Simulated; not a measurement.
# Ru5K, PBEsol: a self-consistent calculation at fixed positions

Program: an electronic-structure code (development build), plane waves with its own PAW datasets. The cell is a known structure type with other elements put in, at an estimated volume. It was generated, and needn't be a real material.

## Input

Lengths are in Å, energies in eV and positions fractional. Keys for the starting density, mixing and convergence are left out.

```yaml
crystal:
  lattice:
    - [5.42837839, 0.0, 0.0]
    - [-2.71418869, 4.70111864, 0.0]
    - [0.0, 0.0, 4.37947033]
  atoms:
    - { symbol: Ru, position: [0.3333, 0.6667, 0.0] }
    - { symbol: Ru, position: [0.6666, 0.3333, 0.0] }
    - { symbol: Ru, position: [0.5, 0.0, 0.5] }
    - { symbol: Ru, position: [0.5, 0.5, 0.5] }
    - { symbol: Ru, position: [0.0, 0.5, 0.5] }
    - { symbol: K, position: [0.0, 0.0, 0.0] }
kpoints:
  mp_grid: { grid: [4, 4, 4], shift: [0.0, 0.0, 0.0] }
magnetization:
  spin_polarized: false
scf:
  occupations: { method: fermi_dirac, width: 0.0168 }
  lower_state_search: "off"
hamiltonian:
  pseudopotentials: { kind: paw }
  xc: pbesol
basis:
  ecutwfc: 420
```

## Result

- Free energy: -30592.0736 eV per cell, -5098.6789 eV per atom (its zero depends on the PAW datasets)
- Energy extrapolated to zero smearing: -30592.0650 eV per cell
- Valence electrons: 89
- k-points at the start of the run: 21
- Spin: not polarised

Electrons near each atom are the smooth valence density's integral over a sphere (radii in Å: Ru 1.40, K 1.40). The spheres may overlap, only waves up to 11 Å⁻¹ are summed, and the values aren't ionic charges.

| Atom | Electrons |
|---|---|
| Ru 1 | 14.98 |
| Ru 2 | 14.98 |
| Ru 3 | 15.07 |
| Ru 4 | 15.07 |
| Ru 5 | 15.07 |
| K 6 | 7.99 |

Long-wave Fourier components of the smooth valence density, as its integral over the cell times exp(-iG·r), in electrons:

| h k l | d, Å | Re | Im |
|---|---|---|---|
| 0 1 0 | 4.701 | -18.7 | 0.00 |
| 1 0 0 | 4.701 | -18.7 | 0.00 |
| 1 -1 0 | 4.701 | -18.7 | 0.00 |
| 0 0 1 | 4.380 | -5.82 | 0.00 |
| 0 1 1 | 3.204 | 5.31 | 0.00 |
| 0 1 -1 | 3.204 | 5.31 | 0.00 |
| 1 -1 1 | 3.204 | 5.31 | 0.00 |
| 1 -1 -1 | 3.204 | 5.31 | 0.00 |
| 1 0 1 | 3.204 | 5.31 | 0.00 |
| 1 0 -1 | 3.204 | 5.31 | 0.00 |
| 1 1 0 | 2.714 | 13.2 | 0.01 |
| 1 -2 0 | 2.714 | 13.2 | 0.01 |
| 2 -1 0 | 2.714 | 13.2 | 0.01 |
| 0 2 0 | 2.351 | 18.5 | 0.00 |

This state isn't known to be the ground state.
